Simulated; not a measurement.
# O4AsB, r2SCAN: a self-consistent calculation at fixed positions

Program: an electronic-structure code (development build), plane waves with its own PAW datasets. The cell is a slab in vacuum. It was generated, and needn't be a real material.

## Input

Lengths are in Å, energies in eV and positions fractional. Keys for the starting density, mixing and convergence are left out.

```yaml
crystal:
  lattice:
    - [4.714054, 0.0, 0.0]
    - [-0.359008, 4.662708, 0.0]
    - [0.0, 0.0, 19.1531192]
  atoms:
    - { symbol: O, position: [0.220671, 0.486366, 0.44379194] }
    - { symbol: O, position: [0.333912, 0.071071, 0.53312698] }
    - { symbol: O, position: [0.794796, 0.055737, 0.481709] }
    - { symbol: O, position: [0.717338, 0.453306, 0.55620806] }
    - { symbol: As, position: [0.140937, 0.140043, 0.46198473] }
    - { symbol: B, position: [0.648741, 0.143588, 0.5457417] }
kpoints:
  mp_grid: { grid: [4, 4, 1], shift: [0.5, 0.5, 0.0] }
magnetization:
  spin_polarized: false
scf:
  occupations: { method: gaussian, width: 0.0214 }
  lower_state_search: "off"
hamiltonian:
  pseudopotentials: { kind: paw }
  xc: r2scan
efield:
  axis: 3
  dipole_correction: true
  amplitude: -0.085
basis:
  ecutwfc: 500
```

## Result

- Free energy: -7289.0404 eV per cell, -1214.8401 eV per atom (its zero depends on the PAW datasets)
- Energy extrapolated to zero smearing: -7289.0404 eV per cell
- Valence electrons: 42
- k-points at the start of the run: 8
- Spin: not polarised

Electrons near each atom are the smooth valence density's integral over a sphere (radii in Å: O 0.95, As 1.40, B 1.15). The spheres may overlap, only waves up to 11 Å⁻¹ are summed, and the values aren't ionic charges.

| Atom | Electrons |
|---|---|
| O 1 | 5.61 |
| O 2 | 5.86 |
| O 3 | 5.88 |
| O 4 | 5.54 |
| As 5 | 15.93 |
| B 6 | 3.95 |

Long-wave Fourier components of the smooth valence density, as the integral over the cell of the density times exp(-iG·r), in electrons:

| h k l | d, Å | Re | Im |
|---|---|---|---|
| 0 0 1 | 19.153 | -40.1 | -2.08 |
| 0 0 2 | 9.577 | 34.7 | 3.98 |
| 0 0 3 | 6.384 | -26.9 | -5.55 |
| 0 0 4 | 4.788 | 17.9 | 6.67 |
| 1 0 0 | 4.700 | 5.21 | -7.38 |
| 0 1 0 | 4.663 | 7.81 | -16.8 |
| 1 0 1 | 4.565 | -9.71 | 3.58 |
| 1 0 -1 | 4.565 | -0.39 | 10.5 |
| 0 1 1 | 4.530 | -9.14 | 15.1 |
| 0 1 -1 | 4.530 | -6.90 | 17.2 |
| 1 0 2 | 4.219 | 13.1 | 0.44 |
| 1 0 -2 | 4.219 | -3.92 | -12.6 |
| 0 1 2 | 4.192 | 10.7 | -12.3 |
| 0 1 -2 | 4.192 | 6.38 | -16.2 |

This state isn't known to be the ground state.
